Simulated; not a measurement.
# N4Sr4, LDA: a self-consistent calculation at fixed positions

Program: an electronic-structure code (development build), plane waves with its own PAW datasets. The cell matches entry 1534681 of the Crystallography Open Database, at 1.048 times its volume per atom.

## Input

Lengths are in Å, energies in eV and positions fractional. Keys for the starting density, mixing and convergence are left out.

```yaml
crystal:
  lattice:
    - [6.8364632, 1.93493241, 0.0]
    - [6.8364632, -1.93493241, 0.0]
    - [0.56111821, 0.0, -6.80605973]
  atoms:
    - { symbol: "N", position: [0.0221, 0.0221, 0.9167] }
    - { symbol: "N", position: [0.9779, 0.9779, 0.0833] }
    - { symbol: Sr, position: [0.3559, 0.3559, 0.908] }
    - { symbol: Sr, position: [0.6441, 0.6441, 0.092] }
    - { symbol: "N", position: [0.2441, 0.2441, 0.2514] }
    - { symbol: "N", position: [0.7559, 0.7559, 0.7486] }
    - { symbol: Sr, position: [0.154, 0.154, 0.6074] }
    - { symbol: Sr, position: [0.846, 0.846, 0.3926] }
kpoints:
  mp_grid: { grid: [5, 5, 3], shift: [0.5, 0.5, 0.5] }
magnetization:
  spin_polarized: false
scf:
  occupations: { method: fermi_dirac }
  lower_state_search: "off"
hamiltonian:
  pseudopotentials: { kind: paw }
  xc: lda
basis:
  ecutwfc: 420
```

## Result

- Free energy: -15277.6652 eV per cell, -1909.7081 eV per atom (its zero depends on the PAW datasets)
- Energy extrapolated to zero smearing: -15277.5973 eV per cell
- Valence electrons: 60
- k-points at the start of the run: 24
- Spin: not polarised

Electrons near each atom are the smooth valence density's integral over a sphere (radii in Å: N 1.02, Sr 1.40). The spheres may overlap, only waves up to 11 Å⁻¹ are summed, and the values aren't ionic charges.

| Atom | Electrons |
|---|---|
| N 1 | 5.23 |
| N 2 | 5.23 |
| Sr 3 | 8.10 |
| Sr 4 | 8.10 |
| N 5 | 4.62 |
| N 6 | 4.62 |
| Sr 7 | 8.13 |
| Sr 8 | 8.13 |

Long-wave Fourier components of the smooth valence density, as its integral over the cell times exp(-iG·r), in electrons:

| h k l | d, Å | Re | Im |
|---|---|---|---|
| 1 1 0 | 6.813 | -10.8 | 0.00 |
| 0 0 1 | 6.806 | 8.93 | 0.00 |
| 1 1 1 | 5.026 | 9.79 | 0.00 |
| 1 1 -1 | 4.629 | 6.93 | 0.00 |
| 0 1 0 | 3.723 | 7.41 | 0.00 |
| 1 0 0 | 3.723 | 7.41 | 0.00 |
| 2 2 0 | 3.407 | -3.58 | 0.00 |
| 0 0 2 | 3.403 | 2.10 | 0.00 |
| 0 1 1 | 3.297 | -1.31 | 0.00 |
| 1 0 1 | 3.297 | -1.31 | 0.00 |
| 0 1 -1 | 3.236 | -6.37 | 0.00 |
| 1 0 -1 | 3.236 | -6.37 | 0.00 |
| 2 2 1 | 3.152 | 4.68 | 0.00 |
| 1 1 2 | 3.150 | -7.36 | 0.00 |

This state isn't known to be the ground state.
